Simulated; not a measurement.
# Al4Cu2Mg2, PBE +U with spin-orbit coupling: a self-consistent calculation at fixed positions

Program: an electronic-structure code (development build), plane waves with its own PAW datasets. The cell matches entry 7222567 of the Crystallography Open Database, at 0.995 times its volume per atom.

## Input

Lengths are in Å, energies in eV and positions fractional. Keys for the starting density, mixing and convergence are left out.

```yaml
crystal:
  lattice:
    - [4.005662, 0.0, 0.0]
    - [2.002831, -4.625297, 0.0]
    - [0.0, 0.0, -7.112924]
  atoms:
    - { symbol: Al, position: [0.35577, 0.28846, 0.9444] }
    - { symbol: Al, position: [0.64423, 0.71154, 0.4444] }
    - { symbol: Al, position: [0.64423, 0.71154, 0.0556] }
    - { symbol: Al, position: [0.35577, 0.28846, 0.5556] }
    - { symbol: Cu, position: [0.78008, 0.43984, 0.75], spin: 1, spin_axis: [0.0, 0.0, -1.0] }
    - { symbol: Cu, position: [0.21992, 0.56016, 0.25], spin: 1, spin_axis: [0.0, 0.0, -1.0] }
    - { symbol: Mg, position: [0.0651, 0.8698, 0.75] }
    - { symbol: Mg, position: [0.9349, 0.1302, 0.25] }
kpoints:
  mp_grid: { grid: [5, 4, 3], shift: [0.5, 0.0, 0.5] }
magnetization:
  noncollinear: true
  spin_orbit: true
scf:
  occupations: { method: gaussian, width: 0.0332 }
hamiltonian:
  pseudopotentials: { kind: paw_fr }
  xc: pbe
  hubbard:
    projectors: all-electron-ortho-atomic
    sites: [{ species: Cu, l: d, u: 7.39, j: 0.54 }]
basis:
  ecutwfc: 420
```

## Result

- Free energy: -19248.8007 eV per cell, -2406.1001 eV per atom (its zero depends on the PAW datasets)
- Energy extrapolated to zero smearing: -19248.8006 eV per cell
- Valence electrons: 70
- k-points at the start of the run: 22
- Spin: spinor wavefunctions, with every site's spin moment under 0.01 μB

Electrons near each atom are the smooth valence density's integral over a sphere (radii in Å: Al 1.40, Cu 1.40, Mg 1.40). The spheres may overlap, only waves up to 11 Å⁻¹ are summed, and the values aren't ionic charges.

| Atom | Electrons |
|---|---|
| Al 1 | 2.18 |
| Al 2 | 2.18 |
| Al 3 | 2.18 |
| Al 4 | 2.18 |
| Cu 5 | 18.90 |
| Cu 6 | 18.90 |
| Mg 7 | 8.95 |
| Mg 8 | 8.95 |

Eigenvalues of the Hubbard occupation matrices (spin and orbital together):

- Cu 5 3d: 0.97 0.97 0.98 0.98 0.98 0.98 0.98 0.98 0.99 0.99
- Cu 6 3d: 0.97 0.97 0.98 0.98 0.98 0.98 0.98 0.98 0.99 0.99

Long-wave Fourier components of the smooth valence density, as its integral over the cell times exp(-iG·r), in electrons:

| h k l | d, Å | Re | Im |
|---|---|---|---|
| 0 1 0 | 4.625 | -21.4 | 0.00 |
| 0 1 1 | 3.878 | 1.93 | 0.00 |
| 0 1 -1 | 3.878 | -1.93 | 0.00 |
| 1 0 0 | 3.676 | 17.6 | 0.00 |
| 1 1 0 | 3.676 | 17.6 | 0.00 |
| 0 0 2 | 3.557 | -43.8 | 0.00 |
| 1 0 1 | 3.266 | -23.2 | 0.00 |
| 1 0 -1 | 3.266 | 23.2 | 0.00 |
| 1 1 1 | 3.266 | 23.2 | 0.00 |
| 1 1 -1 | 3.266 | -23.2 | 0.00 |
| 0 1 2 | 2.819 | 16.7 | 0.00 |
| 0 1 -2 | 2.819 | 16.7 | 0.00 |
| 1 0 2 | 2.556 | -17.4 | 0.00 |
| 1 0 -2 | 2.556 | -17.4 | 0.00 |

This state isn't known to be the ground state.
